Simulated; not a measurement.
# P2Sr2Cu2, HSE06: a self-consistent calculation at fixed positions

Program: an electronic-structure code (development build), plane waves with its own PAW datasets. The cell is a known structure type with other elements put in, at an estimated volume. It was generated, and needn't be a real material.

## Input

Lengths are in Å, energies in eV and positions fractional. Keys for the starting density, mixing and convergence are left out.

```yaml
crystal:
  lattice:
    - [4.21448173, 0.0, 0.0]
    - [-2.10724086, 3.6498525, 0.0]
    - [0.0, 0.0, 7.866906]
  atoms:
    - { symbol: P, position: [0.3333, 0.6667, 0.25] }
    - { symbol: P, position: [0.6666, 0.3333, 0.75] }
    - { symbol: Sr, position: [0.0, 0.0, 0.0] }
    - { symbol: Sr, position: [0.0, 0.0, 0.5] }
    - { symbol: Cu, position: [0.3333, 0.6667, 0.75], spin: 1.0 }
    - { symbol: Cu, position: [0.6666, 0.3333, 0.25], spin: 1.0 }
kpoints:
  mp_grid: { grid: [3, 3, 1], shift: [0, 0, 0] }
magnetization:
  spin_polarized: true
scf:
  occupations: { method: fermi_dirac }
hamiltonian:
  pseudopotentials: { kind: paw }
  xc: hse06
basis:
  ecutwfc: 420
```

## Result

The hybrid ran on the mesh above. Its free energy and density were then corrected to a 5×5×3 mesh, by adding the change that a PBE run showed between the two meshes.

- Free energy: -21859.5972 eV per cell, -3643.2662 eV per atom (its zero depends on the PAW datasets)
- Valence electrons: 68
- k-points at the start of the run: 4
- Spin: collinear, with every site's spin moment under 0.01 μB

Electrons near each atom are the smooth valence density's integral over a sphere (radii in Å: P 1.39, Sr 1.40, Cu 1.40). The spheres may overlap, only waves up to 11 Å⁻¹ are summed, and the values aren't ionic charges.

| Atom | Electrons |
|---|---|
| P 1 | 4.63 |
| P 2 | 4.63 |
| Sr 3 | 8.13 |
| Sr 4 | 8.13 |
| Cu 5 | 18.65 |
| Cu 6 | 18.65 |

Long-wave Fourier components of the smooth valence density, as its integral over the cell times exp(-iG·r), in electrons:

| h k l | d, Å | Re | Im |
|---|---|---|---|
| 0 0 2 | 3.933 | -25.9 | 0.00 |
| 0 1 0 | 3.650 | -7.05 | 0.00 |
| 1 0 0 | 3.650 | -7.06 | -0.01 |
| 1 -1 0 | 3.650 | -7.06 | -0.01 |
| 0 1 1 | 3.311 | -22.5 | 0.00 |
| 0 1 -1 | 3.311 | 22.5 | 0.00 |
| 1 0 1 | 3.311 | 22.5 | 0.01 |
| 1 0 -1 | 3.311 | -22.5 | -0.01 |
| 1 -1 1 | 3.311 | -22.5 | -0.01 |
| 1 -1 -1 | 3.311 | 22.5 | 0.01 |
| 0 1 2 | 2.675 | 23.1 | 0.00 |
| 0 1 -2 | 2.675 | 23.1 | 0.00 |
| 1 0 2 | 2.675 | 23.2 | 0.00 |
| 1 0 -2 | 2.675 | 23.2 | 0.00 |

This state isn't known to be the ground state.
